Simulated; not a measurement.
# Bi2As2O8, r2SCAN: a self-consistent calculation at fixed positions

Program: an electronic-structure code (development build), plane waves with its own PAW datasets. The cell is a known structure type with other elements put in, then strained and with its atoms displaced. It was generated, and needn't be a real material.

## Input

Lengths are in Å, energies in eV and positions fractional. Keys for the starting density, mixing and convergence are left out.

```yaml
crystal:
  lattice:
    - [4.992354, -0.008126, 0.012576]
    - [-0.011799, 7.242167, 0.000351]
    - [-0.512506, 0.001086, 4.775179]
  atoms:
    - { symbol: Bi, position: [0.142906, 0.245726, 0.172252] }
    - { symbol: Bi, position: [0.862011, 0.752991, 0.835391] }
    - { symbol: As, position: [0.371476, 0.744987, 0.303944] }
    - { symbol: As, position: [0.624999, 0.253375, 0.692298] }
    - { symbol: O, position: [0.677572, 0.753226, 0.234601] }
    - { symbol: O, position: [0.321714, 0.244962, 0.768724] }
    - { symbol: O, position: [0.596936, 0.25001, 0.365626] }
    - { symbol: O, position: [0.400711, 0.749652, 0.632727] }
    - { symbol: O, position: [0.203166, 0.578071, 0.168555] }
    - { symbol: O, position: [0.796403, 0.078555, 0.832538] }
    - { symbol: O, position: [0.793781, 0.423554, 0.829405] }
    - { symbol: O, position: [0.208748, 0.923708, 0.173389] }
kpoints:
  mp_grid: { grid: [4, 3, 4], shift: [0.0, 0.5, 0.5] }
magnetization:
  spin_polarized: false
scf:
  occupations: { method: gaussian, width: 0.0867 }
  lower_state_search: "off"
hamiltonian:
  pseudopotentials: { kind: paw }
  xc: r2scan
basis:
  ecutwfc: 500
```

## Result

- Free energy: -39094.3174 eV per cell, -3257.8598 eV per atom (its zero depends on the PAW datasets)
- Energy extrapolated to zero smearing: -39094.3174 eV per cell
- Valence electrons: 108
- k-points at the start of the run: 24
- Spin: not polarised

Electrons near each atom are the smooth valence density's integral over a sphere (radii in Å: Bi 1.40, As 1.40, O 0.95). The spheres may overlap, only waves up to 11 Å⁻¹ are summed, and the values aren't ionic charges.

| Atom | Electrons |
|---|---|
| Bi 1 | 12.47 |
| Bi 2 | 12.46 |
| As 3 | 18.51 |
| As 4 | 18.40 |
| O 5 | 5.94 |
| O 6 | 5.94 |
| O 7 | 5.96 |
| O 8 | 5.95 |
| O 9 | 5.96 |
| O 10 | 5.88 |
| O 11 | 5.93 |
| O 12 | 5.90 |

Long-wave Fourier components of the smooth valence density, as its integral over the cell times exp(-iG·r), in electrons:

| h k l | d, Å | Re | Im |
|---|---|---|---|
| 0 1 0 | 7.242 | 0.17 | -0.01 |
| 1 0 0 | 4.965 | -10.7 | -0.49 |
| 0 0 1 | 4.777 | 6.82 | -0.45 |
| 1 -1 0 | 4.101 | -6.49 | -0.56 |
| 1 1 0 | 4.089 | 7.50 | 0.24 |
| 0 1 1 | 3.987 | 15.5 | 0.37 |
| 0 1 -1 | 3.987 | -14.7 | 0.52 |
| 1 0 -1 | 3.637 | 49.1 | 0.09 |
| 0 2 0 | 3.621 | -48.6 | -0.63 |
| 1 0 1 | 3.276 | -11.0 | 0.23 |
| 1 -1 -1 | 3.253 | -7.57 | 0.02 |
| 1 1 -1 | 3.247 | 6.83 | 0.07 |
| 1 -1 1 | 2.987 | 29.0 | -0.10 |
| 1 1 1 | 2.982 | -28.5 | 0.29 |

This state isn't known to be the ground state.
